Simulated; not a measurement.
# YGe2Ru2, a composed functional: a self-consistent calculation at fixed positions

Program: an electronic-structure code (development build), plane waves with its own PAW datasets. The cell is a known structure type with other elements put in, at an estimated volume. It was generated, and needn't be a real material.

## Input

Lengths are in Å, energies in eV and positions fractional. Keys for the starting density, mixing and convergence are left out.

```yaml
crystal:
  lattice:
    - [0.0, 4.145037, 0.0]
    - [4.145037, 0.0, 0.0]
    - [2.072519, 2.072519, -5.155788]
  atoms:
    - { symbol: "Y", position: [0.0, 0.0, 0.0] }
    - { symbol: Ge, position: [0.378, 0.378, 0.244] }
    - { symbol: Ge, position: [0.622, 0.622, 0.756] }
    - { symbol: Ru, position: [0.75, 0.25, 0.5] }
    - { symbol: Ru, position: [0.25, 0.75, 0.5] }
kpoints:
  mp_grid: { grid: [3, 3, 2], shift: [0, 0, 0] }
magnetization:
  spin_polarized: false
scf:
  occupations: { method: gaussian, width: 0.0144 }
hamiltonian:
  pseudopotentials: { kind: paw }
  xc:
    exchange: pbe
    correlation: pbe
    exx: { coeff: 0.153, omega: 0.242 }
basis:
  ecutwfc: 420
```

## Result

The hybrid ran on the mesh above. Its free energy and density were then corrected to a 5×5×4 mesh, by adding the change that a PBE run showed between the two meshes.

- Free energy: -24203.9646 eV per cell, -4840.7929 eV per atom (its zero depends on the PAW datasets)
- Valence electrons: 71
- k-points at the start of the run: 8
- Spin: not polarised

Electrons near each atom are the smooth valence density's integral over a sphere (radii in Å: Y 1.40, Ge 1.40, Ru 1.40). The spheres may overlap, only waves up to 11 Å⁻¹ are summed, and the values aren't ionic charges.

| Atom | Electrons |
|---|---|
| Y 1 | 8.83 |
| Ge 2 | 13.50 |
| Ge 3 | 13.50 |
| Ru 4 | 15.37 |
| Ru 5 | 15.37 |

Long-wave Fourier components of the smooth valence density, as its integral over the cell times exp(-iG·r), in electrons:

| h k l | d, Å | Re | Im |
|---|---|---|---|
| 0 0 1 | 5.156 | -17.8 | 0.00 |
| 0 1 0 | 3.846 | -9.09 | 0.00 |
| 0 1 1 | 3.846 | -9.09 | 0.00 |
| 1 0 0 | 3.846 | -9.09 | 0.00 |
| 1 0 1 | 3.846 | -9.09 | 0.00 |
| 1 1 1 | 2.931 | 5.20 | 0.00 |
| 1 -1 0 | 2.931 | 5.22 | 0.00 |
| 0 1 2 | 2.646 | 16.3 | 0.00 |
| 0 1 -1 | 2.646 | 16.4 | 0.00 |
| 1 0 2 | 2.646 | 16.3 | 0.00 |
| 1 0 -1 | 2.646 | 16.4 | 0.00 |
| 0 0 2 | 2.578 | 2.96 | 0.00 |
| 1 1 0 | 2.548 | 21.1 | 0.00 |
| 1 1 2 | 2.548 | 21.1 | 0.00 |

This state isn't known to be the ground state.
